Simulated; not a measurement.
# Mn10C4, PBE: a self-consistent calculation at fixed positions

Program: an electronic-structure code (development build), plane waves with its own PAW datasets. The cell is strained, with displaced atoms. It was generated, and needn't be a real material.

## Input

Lengths are in Å, energies in eV and positions fractional. Keys for the starting density, mixing and convergence are left out.

```yaml
crystal:
  lattice:
    - [0.012795, 4.581247, -0.022817]
    - [5.815537, -2.274342, 0.005808]
    - [0.687764, 0.027037, -5.049584]
  atoms:
    - { symbol: Mn, position: [0.234606, 0.166831, 0.573392] }
    - { symbol: Mn, position: [0.013467, 0.819388, 0.929692] }
    - { symbol: Mn, position: [0.83607, 0.818423, 0.432549] }
    - { symbol: Mn, position: [0.027448, 0.19784, 0.088674] }
    - { symbol: Mn, position: [0.807344, 0.45293, 0.702594] }
    - { symbol: Mn, position: [0.361894, 0.54036, 0.782009] }
    - { symbol: Mn, position: [0.227037, 0.594266, 0.297375] }
    - { symbol: Mn, position: [0.650839, 0.460523, 0.201415] }
    - { symbol: Mn, position: [0.569841, 0.957856, 0.782571] }
    - { symbol: Mn, position: [0.382553, 0.999251, 0.247937] }
    - { symbol: C, position: [0.44345, 0.225814, 0.910478] }
    - { symbol: C, position: [0.221273, 0.771353, 0.565688] }
    - { symbol: C, position: [0.589349, 0.762696, 0.085034] }
    - { symbol: C, position: [0.799191, 0.254009, 0.412017] }
kpoints:
  mp_grid: { grid: [4, 3, 4], shift: [0.5, 0.0, 0.5] }
magnetization:
  spin_polarized: false
scf:
  occupations: { method: fermi_dirac }
  lower_state_search: "off"
hamiltonian:
  pseudopotentials: { kind: paw }
  xc: pbe
basis:
  ecutwfc: 420
```

## Result

- Free energy: -39990.6582 eV per cell, -2856.4756 eV per atom (its zero depends on the PAW datasets)
- Energy extrapolated to zero smearing: -39990.3600 eV per cell
- Valence electrons: 166
- k-points at the start of the run: 24
- Spin: not polarised

Electrons near each atom are the smooth valence density's integral over a sphere (radii in Å: Mn 1.40, C 1.06). The spheres may overlap, only waves up to 11 Å⁻¹ are summed, and the values aren't ionic charges.

| Atom | Electrons |
|---|---|
| Mn 1 | 15.10 |
| Mn 2 | 15.24 |
| Mn 3 | 15.19 |
| Mn 4 | 15.01 |
| Mn 5 | 15.35 |
| Mn 6 | 15.30 |
| Mn 7 | 15.65 |
| Mn 8 | 15.43 |
| Mn 9 | 15.50 |
| Mn 10 | 15.61 |
| C 11 | 4.01 |
| C 12 | 4.15 |
| C 13 | 4.16 |
| C 14 | 3.81 |

Long-wave Fourier components of the smooth valence density, as its integral over the cell times exp(-iG·r), in electrons:

| h k l | d, Å | Re | Im |
|---|---|---|---|
| 0 1 0 | 5.768 | -0.19 | 7.29 |
| 0 0 1 | 5.049 | 0.80 | -1.14 |
| 1 0 0 | 4.264 | -1.28 | -7.57 |
| 1 -1 0 | 4.252 | 5.44 | -8.91 |
| 0 1 1 | 4.084 | 1.00 | -2.50 |
| 0 1 -1 | 3.566 | 1.40 | 0.24 |
| 1 0 1 | 3.357 | -3.05 | -2.15 |
| 1 -1 -1 | 3.320 | 2.72 | 4.22 |
| 1 -1 1 | 3.188 | -4.45 | 4.58 |
| 1 0 -1 | 3.166 | 5.00 | 4.95 |
| 1 1 0 | 2.951 | -3.17 | -6.18 |
| 1 -2 0 | 2.939 | 1.77 | 0.86 |
| 0 2 0 | 2.884 | 14.0 | 2.32 |
| 1 1 1 | 2.680 | 5.79 | -8.72 |

This state isn't known to be the ground state.
